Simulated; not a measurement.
# Si4F8, a composed functional: a self-consistent calculation at fixed positions

Program: an electronic-structure code (development build), plane waves with its own PAW datasets. The cell is disordered. It was generated, and needn't be a real material.

## Input

Lengths are in Å, energies in eV and positions fractional. Keys for the starting density, mixing and convergence are left out.

```yaml
crystal:
  lattice:
    - [5.782222, -0.413204, -1.061513]
    - [-1.712019, 5.959349, 0.609588]
    - [-0.131268, -0.595409, 6.67617]
  atoms:
    - { symbol: Si, position: [0.382102, 0.472552, 0.177846] }
    - { symbol: Si, position: [0.567116, 0.026078, 0.206094] }
    - { symbol: Si, position: [0.949697, 0.578902, 0.872795] }
    - { symbol: Si, position: [0.268491, 0.893721, 0.565695] }
    - { symbol: F, position: [0.331117, 0.400468, 0.618201] }
    - { symbol: F, position: [0.936934, 0.457277, 0.271105] }
    - { symbol: F, position: [0.75776, 0.76013, 0.509334] }
    - { symbol: F, position: [0.792457, 0.102292, 0.87883] }
    - { symbol: F, position: [0.922676, 0.155224, 0.573417] }
    - { symbol: F, position: [0.190898, 0.131614, 0.870956] }
    - { symbol: F, position: [0.66601, 0.364682, 0.507208] }
    - { symbol: F, position: [0.548397, 0.714325, 0.850888] }
kpoints:
  mp_grid: { grid: [4, 3, 3], shift: [0.5, 0.0, 0.0] }
magnetization:
  spin_polarized: false
scf:
  occupations: { method: fermi_dirac }
  lower_state_search: "off"
hamiltonian:
  pseudopotentials: { kind: paw }
  xc: { exchange: rpw86, correlation: none }
basis:
  ecutwfc: 420
```

## Result

- Free energy: -8970.7903 eV per cell, -747.5659 eV per atom (its zero depends on the PAW datasets)
- Energy extrapolated to zero smearing: -8970.6320 eV per cell
- Valence electrons: 72
- k-points at the start of the run: 18
- Spin: not polarised

Electrons near each atom are the smooth valence density's integral over a sphere (radii in Å: Si 1.40, F 0.96). The spheres may overlap, only waves up to 11 Å⁻¹ are summed, and the values aren't ionic charges.

| Atom | Electrons |
|---|---|
| Si 1 | 2.29 |
| Si 2 | 2.31 |
| Si 3 | 2.20 |
| Si 4 | 2.21 |
| F 5 | 6.45 |
| F 6 | 6.52 |
| F 7 | 6.51 |
| F 8 | 6.48 |
| F 9 | 6.43 |
| F 10 | 6.50 |
| F 11 | 6.49 |
| F 12 | 6.51 |

Long-wave Fourier components of the smooth valence density, as its integral over the cell times exp(-iG·r), in electrons:

| h k l | d, Å | Re | Im |
|---|---|---|---|
| 0 0 1 | 6.569 | -10.5 | 14.5 |
| 0 1 0 | 5.817 | -3.90 | -10.1 |
| 1 0 0 | 5.401 | 1.55 | 12.1 |
| 1 -1 0 | 4.934 | 8.29 | 10.3 |
| 1 0 -1 | 4.650 | -3.79 | -4.09 |
| 0 1 -1 | 4.479 | 5.92 | -5.73 |
| 0 1 1 | 4.241 | 10.8 | 11.8 |
| 1 -1 -1 | 4.230 | 5.58 | -9.74 |
| 1 0 1 | 3.816 | 1.47 | -11.6 |
| 1 -1 1 | 3.712 | -12.7 | 19.2 |
| 1 1 0 | 3.398 | 0.50 | -7.54 |
| 0 0 2 | 3.284 | 7.22 | 5.89 |
| 1 1 -1 | 3.233 | -4.23 | -10.7 |
| 1 0 -2 | 3.093 | 3.19 | 8.12 |

This state isn't known to be the ground state.
